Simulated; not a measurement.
# P2K4Cr, PBE: a self-consistent calculation at fixed positions

Program: an electronic-structure code (development build), plane waves with its own PAW datasets. The cell is a known structure type with other elements put in, then strained and with its atoms displaced. It was generated, and needn't be a real material.

## Input

Lengths are in Å, energies in eV and positions fractional. Keys for the starting density, mixing and convergence are left out.

```yaml
crystal:
  lattice:
    - [5.753113, 0.020342, -0.015223]
    - [-2.85894, 4.774043, 0.172225]
    - [-0.034566, -2.904513, 8.517166]
  atoms:
    - { symbol: P, position: [0.078987, 0.154641, 0.23393] }
    - { symbol: P, position: [0.915548, 0.84717, 0.757824] }
    - { symbol: K, position: [0.378611, 0.74843, 0.129457] }
    - { symbol: K, position: [0.620544, 0.244356, 0.875445] }
    - { symbol: K, position: [0.206628, 0.42237, 0.623642] }
    - { symbol: K, position: [0.791195, 0.581447, 0.371489] }
    - { symbol: Cr, position: [0.007863, 0.002033, 0.008177] }
kpoints:
  mp_grid: { grid: [4, 4, 2], shift: [0.0, 0.5, 0.5] }
magnetization:
  spin_polarized: false
scf:
  occupations: { method: gaussian, width: 0.1421 }
  lower_state_search: "off"
hamiltonian:
  pseudopotentials: { kind: paw }
  xc: pbe
basis:
  ecutwfc: 420
```

## Result

- Free energy: -11039.4158 eV per cell, -1577.0594 eV per atom (its zero depends on the PAW datasets)
- Energy extrapolated to zero smearing: -11039.3459 eV per cell
- Valence electrons: 60
- k-points at the start of the run: 16
- Spin: not polarised

Electrons near each atom are the smooth valence density's integral over a sphere (radii in Å: P 1.39, K 1.40, Cr 1.40). The spheres may overlap, only waves up to 11 Å⁻¹ are summed, and the values aren't ionic charges.

| Atom | Electrons |
|---|---|
| P 1 | 4.89 |
| P 2 | 4.50 |
| K 3 | 7.86 |
| K 4 | 7.85 |
| K 5 | 7.83 |
| K 6 | 7.83 |
| Cr 7 | 13.73 |

Long-wave Fourier components of the smooth valence density, as its integral over the cell times exp(-iG·r), in electrons:

| h k l | d, Å | Re | Im |
|---|---|---|---|
| 0 0 1 | 8.612 | 14.0 | -0.97 |
| 1 0 0 | 4.884 | 11.9 | -0.47 |
| 1 -1 0 | 4.861 | 12.0 | -0.03 |
| 0 1 -1 | 4.641 | 11.9 | -0.21 |
| 0 1 0 | 4.581 | 3.90 | -0.03 |
| 1 0 -1 | 4.572 | 3.53 | 0.09 |
| 1 -1 1 | 4.532 | 3.82 | -1.27 |
| 0 0 2 | 4.306 | 4.38 | -1.57 |
| 1 -1 -1 | 3.986 | 2.77 | 0.25 |
| 1 0 1 | 3.984 | 2.06 | -0.93 |
| 0 1 -2 | 3.722 | 1.99 | 0.23 |
| 0 1 1 | 3.631 | 26.1 | -0.68 |
| 1 0 -2 | 3.520 | 25.5 | 0.72 |
| 1 -1 2 | 3.492 | 25.5 | -1.62 |

This state isn't known to be the ground state.
